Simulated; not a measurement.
# Ca2ZnN2, PBEsol: a self-consistent calculation at fixed positions

Program: an electronic-structure code (development build), plane waves with its own PAW datasets. The cell is a crystal's, with a point defect. It was generated, and needn't be a real material.

## Input

Lengths are in Å, energies in eV and positions fractional. Keys for the starting density, mixing and convergence are left out.

```yaml
crystal:
  lattice:
    - [-0.001747, 3.593751, -0.073242]
    - [3.616327, -0.001747, -0.010688]
    - [1.826166, 1.925361, -6.470312]
  atoms:
    - { symbol: Ca, position: [0.012635, 0.994019, 0.000755] }
    - { symbol: Ca, position: [0.324753, 0.330435, 0.330886] }
    - { symbol: Zn, position: [0.664487, 0.666197, 0.671852] }
    - { symbol: "N", position: [0.153972, 0.137251, 0.706202] }
    - { symbol: "N", position: [0.849144, 0.83916, 0.294967] }
kpoints:
  mp_grid: { grid: [5, 5, 3], shift: [0.0, 0.5, 0.0] }
magnetization:
  spin_polarized: false
scf:
  occupations: { method: gaussian, width: 0.2401 }
  lower_state_search: "off"
hamiltonian:
  pseudopotentials: { kind: paw }
  xc: pbesol
basis:
  ecutwfc: 420
```

## Result

- Free energy: -7624.0818 eV per cell, -1524.8164 eV per atom (its zero depends on the PAW datasets)
- Energy extrapolated to zero smearing: -7624.0354 eV per cell
- Valence electrons: 42
- k-points at the start of the run: 38
- Spin: not polarised

Electrons near each atom are the smooth valence density's integral over a sphere (radii in Å: Ca 1.40, Zn 1.40, N 1.02). The spheres may overlap, only waves up to 11 Å⁻¹ are summed, and the values aren't ionic charges.

| Atom | Electrons |
|---|---|
| Ca 1 | 9.47 |
| Ca 2 | 8.59 |
| Zn 3 | 10.88 |
| N 4 | 4.63 |
| N 5 | 4.75 |

Long-wave Fourier components of the smooth valence density, as the integral over the cell of the density times exp(-iG·r), in electrons:

| h k l | d, Å | Re | Im |
|---|---|---|---|
| 0 0 1 | 6.424 | -3.42 | 2.12 |
| 1 0 1 | 3.496 | 3.10 | -3.15 |
| 0 1 1 | 3.486 | 3.08 | -1.81 |
| 0 1 0 | 3.476 | 3.41 | 2.91 |
| 1 0 0 | 3.423 | 3.34 | 1.62 |
| 0 0 2 | 3.212 | -8.47 | -2.04 |
| 1 0 2 | 2.808 | 12.8 | -0.42 |
| 0 1 2 | 2.771 | 12.7 | -0.57 |
| 0 1 -1 | 2.755 | 12.6 | 0.14 |
| 1 0 -1 | 2.699 | 12.4 | 0.29 |
| 1 -1 0 | 2.550 | 23.2 | -0.81 |
| 1 1 1 | 2.547 | 23.2 | 0.42 |
| 1 1 2 | 2.395 | -1.76 | 2.05 |
| 1 -1 1 | 2.390 | -2.29 | 1.92 |

This state isn't known to be the ground state.
